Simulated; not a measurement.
# LaSi2NiCo, PBE: a self-consistent calculation at fixed positions

Program: an electronic-structure code (development build), plane waves with its own PAW datasets. The cell is a crystal's, with a point defect. It was generated, and needn't be a real material.

## Input

Lengths are in Å, energies in eV and positions fractional. Keys for the starting density, mixing and convergence are left out.

```yaml
crystal:
  lattice:
    - [0.004542, 3.929366, 0.001965]
    - [3.949811, 0.004542, 0.026223]
    - [1.944283, 1.964488, -4.900698]
  atoms:
    - { symbol: La, position: [0.009536, 0.025876, 0.015228] }
    - { symbol: Si, position: [0.374885, 0.390182, 0.200406] }
    - { symbol: Si, position: [0.65527, 0.639629, 0.752725] }
    - { symbol: Ni, position: [0.782284, 0.255405, 0.485451] }
    - { symbol: Co, position: [0.249101, 0.713714, 0.531109] }
kpoints:
  mp_grid: { grid: [5, 5, 4], shift: [0.0, 0.0, 0.0] }
magnetization:
  spin_polarized: false
scf:
  occupations: { method: fermi_dirac }
  lower_state_search: "off"
hamiltonian:
  pseudopotentials: { kind: paw }
  xc: pbe
basis:
  ecutwfc: 420
```

## Result

- Free energy: -18489.9431 eV per cell, -3697.9886 eV per atom (its zero depends on the PAW datasets)
- Energy extrapolated to zero smearing: -18489.8726 eV per cell
- Valence electrons: 54
- k-points at the start of the run: 51
- Spin: not polarised

Electrons near each atom are the smooth valence density's integral over a sphere (radii in Å: La 1.40, Si 1.40, Ni 1.38, Co 1.39). The spheres may overlap, only waves up to 11 Å⁻¹ are summed, and the values aren't ionic charges.

| Atom | Electrons |
|---|---|
| La 1 | 8.47 |
| Si 2 | 3.87 |
| Si 3 | 4.00 |
| Ni 4 | 17.87 |
| Co 5 | 16.88 |

Long-wave Fourier components of the smooth valence density, as its integral over the cell times exp(-iG·r), in electrons:

| h k l | d, Å | Re | Im |
|---|---|---|---|
| 0 0 1 | 4.915 | -22.6 | 0.89 |
| 0 1 0 | 3.682 | -0.72 | -2.02 |
| 1 0 0 | 3.650 | 6.33 | 0.55 |
| 0 1 1 | 3.648 | 2.01 | -0.58 |
| 1 0 1 | 3.647 | 3.33 | -2.15 |
| 1 1 1 | 2.789 | -20.1 | 0.29 |
| 1 -1 0 | 2.782 | -19.6 | 5.23 |
| 0 1 -1 | 2.538 | 9.80 | 1.55 |
| 1 0 -1 | 2.518 | -2.38 | -0.76 |
| 1 0 2 | 2.515 | -0.99 | 1.21 |
| 0 1 2 | 2.505 | 6.76 | -1.88 |
| 0 0 2 | 2.457 | 23.9 | -2.89 |
| 1 1 0 | 2.436 | 25.0 | -0.80 |
| 1 -1 1 | 2.430 | 25.0 | -5.40 |

This state isn't known to be the ground state.
